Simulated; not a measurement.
# PbTe, a composed functional: a self-consistent calculation at fixed positions

Program: an electronic-structure code (development build), plane waves with its own PAW datasets. The cell is strained, with displaced atoms. It was generated, and needn't be a real material.

## Input

Lengths are in Å, energies in eV and positions fractional. Keys for the starting density, mixing and convergence are left out.

```yaml
crystal:
  lattice:
    - [-0.004248, 3.202417, 3.208273]
    - [3.203989, -0.001192, 3.205218]
    - [3.204429, 3.199802, -0.001633]
  atoms:
    - { symbol: Pb, position: [0.0138, 0.981396, 0.981243] }
    - { symbol: Te, position: [0.500126, 0.487879, 0.513658] }
kpoints:
  mp_grid: { grid: [3, 3, 3], shift: [0, 0, 0] }
magnetization:
  spin_polarized: false
scf:
  occupations: { method: fermi_dirac }
hamiltonian:
  pseudopotentials: { kind: paw }
  xc: { preset: r2scan0, exx: 0.147 }
basis:
  ecutwfc: 500
```

## Result

The hybrid ran on the mesh above. Its free energy and density were then corrected to a 5×5×5 mesh, by adding the change that an r2SCAN run showed between the two meshes.

- Free energy: -18915.1360 eV per cell, -9457.5680 eV per atom (its zero depends on the PAW datasets)
- Valence electrons: 30
- k-points at the start of the run: 14
- Spin: not polarised

Electrons near each atom are the smooth valence density's integral over a sphere (radii in Å: Pb 1.40, Te 1.40). The spheres may overlap, only waves up to 11 Å⁻¹ are summed, and the values aren't ionic charges.

| Atom | Electrons |
|---|---|
| Pb 1 | 11.88 |
| Te 2 | 14.16 |

Long-wave Fourier components of the smooth valence density, as its integral over the cell times exp(-iG·r), in electrons:

| h k l | d, Å | Re | Im |
|---|---|---|---|
| 1 0 0 | 3.705 | -2.14 | -0.77 |
| 0 0 1 | 3.701 | -2.13 | 1.99 |
| 0 1 0 | 3.700 | -2.14 | 0.20 |
| 1 1 1 | 3.698 | -2.20 | 1.43 |
| 1 1 0 | 3.208 | 17.9 | 0.99 |
| 0 1 1 | 3.206 | 17.7 | 1.73 |
| 1 0 1 | 3.202 | 17.8 | -0.62 |
| 1 0 -1 | 2.269 | 12.1 | -0.47 |
| 1 -1 0 | 2.267 | 12.1 | -1.60 |
| 2 1 1 | 2.267 | 12.2 | 0.24 |
| 1 2 1 | 2.266 | 12.0 | 1.83 |
| 0 1 -1 | 2.265 | 12.2 | 1.13 |
| 1 1 2 | 2.264 | 12.0 | 0.70 |
| 2 1 0 | 1.935 | -1.59 | -0.65 |

This state isn't known to be the ground state.
